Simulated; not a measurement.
# LiPbSiS4, LDA with spin-orbit coupling: a self-consistent calculation at fixed positions

Program: an electronic-structure code (development build), plane waves with its own PAW datasets. The cell is a crystal's, with a point defect. It was generated, and needn't be a real material.

## Input

Lengths are in Å, energies in eV and positions fractional. Keys for the starting density, mixing and convergence are left out.

```yaml
crystal:
  lattice:
    - [-3.021365, 3.228975, 3.814648]
    - [3.090894, -3.171433, 3.824664]
    - [3.024713, 3.174781, -3.766567]
  atoms:
    - { symbol: Li, position: [0.738461, 0.238403, 0.484621] }
    - { symbol: Pb, position: [0.518827, 0.53165, 0.990849] }
    - { symbol: Si, position: [0.011384, 0.023871, 0.018715] }
    - { symbol: S, position: [0.316204, 0.349978, 0.414096] }
    - { symbol: S, position: [0.583271, 0.005454, 0.983681] }
    - { symbol: S, position: [0.973814, 0.929588, 0.569873] }
    - { symbol: S, position: [0.049274, 0.649206, 0.006295] }
kpoints:
  mp_grid: { grid: [4, 4, 4], shift: [0.0, 0.5, 0.5] }
magnetization:
  noncollinear: true
  spin_orbit: true
scf:
  occupations: { method: fermi_dirac }
hamiltonian:
  pseudopotentials: { kind: paw_fr }
  xc: lda
total_charge: -1
basis:
  ecutwfc: 420
```

## Result

- Free energy: -15925.5498 eV per cell, -2275.0785 eV per atom (its zero depends on the PAW datasets)
- Energy extrapolated to zero smearing: -15925.5495 eV per cell
- Valence electrons: 46
- k-points at the start of the run: 32
- Spin: spinor wavefunctions, with every site's spin moment under 0.01 μB

Electrons near each atom are the smooth valence density's integral over a sphere (radii in Å: Li 1.40, Pb 1.40, Si 1.40, S 1.32). The spheres may overlap, only waves up to 11 Å⁻¹ are summed, and the values aren't ionic charges.

| Atom | Electrons |
|---|---|
| Li 1 | 2.97 |
| Pb 2 | 12.02 |
| Si 3 | 3.86 |
| S 4 | 5.57 |
| S 5 | 5.32 |
| S 6 | 5.31 |
| S 7 | 5.38 |

Long-wave Fourier components of the smooth valence density, as its integral over the cell times exp(-iG·r), in electrons:

| h k l | d, Å | Re | Im |
|---|---|---|---|
| 1 0 0 | 4.944 | -5.38 | 0.91 |
| 0 1 -1 | 4.871 | -4.96 | 6.09 |
| 0 1 0 | 4.817 | -4.67 | 1.17 |
| 1 0 -1 | 4.731 | -7.50 | 1.05 |
| 0 0 1 | 4.424 | 10.8 | -0.02 |
| 1 -1 0 | 4.420 | 10.9 | 0.22 |
| 1 1 -1 | 3.819 | 2.03 | -4.70 |
| 1 -1 1 | 3.202 | 1.47 | 0.56 |
| 1 -1 -1 | 3.057 | 0.81 | 0.43 |
| 1 1 0 | 2.925 | 7.40 | 5.22 |
| 0 2 -1 | 2.894 | 9.86 | -10.8 |
| 2 0 -1 | 2.885 | 11.5 | -9.87 |
| 1 1 -2 | 2.857 | 7.96 | 5.38 |
| 1 0 1 | 2.679 | -7.92 | 1.58 |

This state isn't known to be the ground state.
